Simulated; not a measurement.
# Mg6Ce2, PBE +U: a self-consistent calculation at fixed positions

Program: an electronic-structure code (development build), plane waves with its own PAW datasets. The cell is strained, with displaced atoms. It was generated, and needn't be a real material.

## Input

Lengths are in Å, energies in eV and positions fractional. Keys for the starting density, mixing and convergence are left out.

```yaml
crystal:
  lattice:
    - [-3.729439, 7.39313, 3.666127]
    - [3.733385, -0.009839, 3.68975]
    - [3.732261, 3.702334, -0.008716]
  atoms:
    - { symbol: Mg, position: [0.144045, 0.37168, 0.303647] }
    - { symbol: Mg, position: [0.639829, 0.945907, 0.195917] }
    - { symbol: Mg, position: [0.37483, 0.097627, 0.765294] }
    - { symbol: Mg, position: [0.878364, 0.633039, 0.725761] }
    - { symbol: Mg, position: [0.257218, 0.757393, 0.518532] }
    - { symbol: Mg, position: [0.750769, 0.280123, 0.460179] }
    - { symbol: Ce, position: [0.001515, 0.018152, 0.992233], spin: 1.0 }
    - { symbol: Ce, position: [0.536348, 0.52215, 0.98196], spin: -1.0 }
kpoints:
  mp_grid: { grid: [2, 4, 4], shift: [0.0, 0.5, 0.0] }
magnetization:
  spin_polarized: true
scf:
  occupations: { method: gaussian, width: 0.1237 }
hamiltonian:
  pseudopotentials: { kind: paw }
  xc: pbe
  hubbard:
    projectors: all-electron-ortho-atomic
    sites: [{ species: Ce, l: f, u: 3.9, j: 0.93 }]
basis:
  ecutwfc: 420
```

## Result

- Free energy: -24693.1611 eV per cell, -3086.6451 eV per atom (its zero depends on the PAW datasets)
- Energy extrapolated to zero smearing: -24693.1474 eV per cell
- Valence electrons: 84
- k-points at the start of the run: 16
- Spin: collinear
- Total spin moment of the cell: about 0.0 μB

Electrons near each atom are the smooth valence density's integral over a sphere (radii in Å: Mg 1.40, Ce 1.40). The spheres may overlap, only waves up to 11 Å⁻¹ are summed, and the values aren't ionic charges. The spin moments are the program's own, from other spheres that don't overlap.

| Atom | Electrons | Spin moment, μB |
|---|---|---|
| Mg 1 | 8.93 | 0.01 |
| Mg 2 | 9.01 | -0.01 |
| Mg 3 | 8.91 | 0.00 |
| Mg 4 | 9.00 | 0.00 |
| Mg 5 | 8.84 | 0.00 |
| Mg 6 | 8.88 | 0.00 |
| Ce 7 | 9.39 | 1.02 |
| Ce 8 | 9.39 | -1.01 |

Long-wave Fourier components of the smooth valence density, as its integral over the cell times exp(-iG·r), in electrons:

| h k l | d, Å | Re | Im |
|---|---|---|---|
| 1 0 0 | 8.542 | -0.15 | 2.01 |
| 0 1 1 | 4.492 | -0.24 | 0.61 |
| 1 0 1 | 4.473 | -1.50 | 4.42 |
| 0 1 0 | 4.462 | 2.15 | -1.52 |
| 1 -1 0 | 4.290 | -4.74 | -1.87 |
| 0 0 1 | 4.288 | -2.15 | 0.90 |
| 1 1 1 | 4.274 | 4.29 | -1.99 |
| 2 0 0 | 4.271 | -5.88 | -2.13 |
| 1 -1 -1 | 3.732 | -3.16 | -0.61 |
| 2 0 1 | 3.702 | -2.60 | 1.29 |
| 1 1 0 | 3.688 | -2.64 | -1.21 |
| 2 -1 0 | 3.412 | 5.70 | 0.53 |
| 1 0 -1 | 3.406 | -6.66 | 4.13 |
| 2 1 1 | 3.384 | 3.49 | -0.08 |

This state isn't known to be the ground state. An open f shell has many self-consistent states, and a run often ends in a higher one.
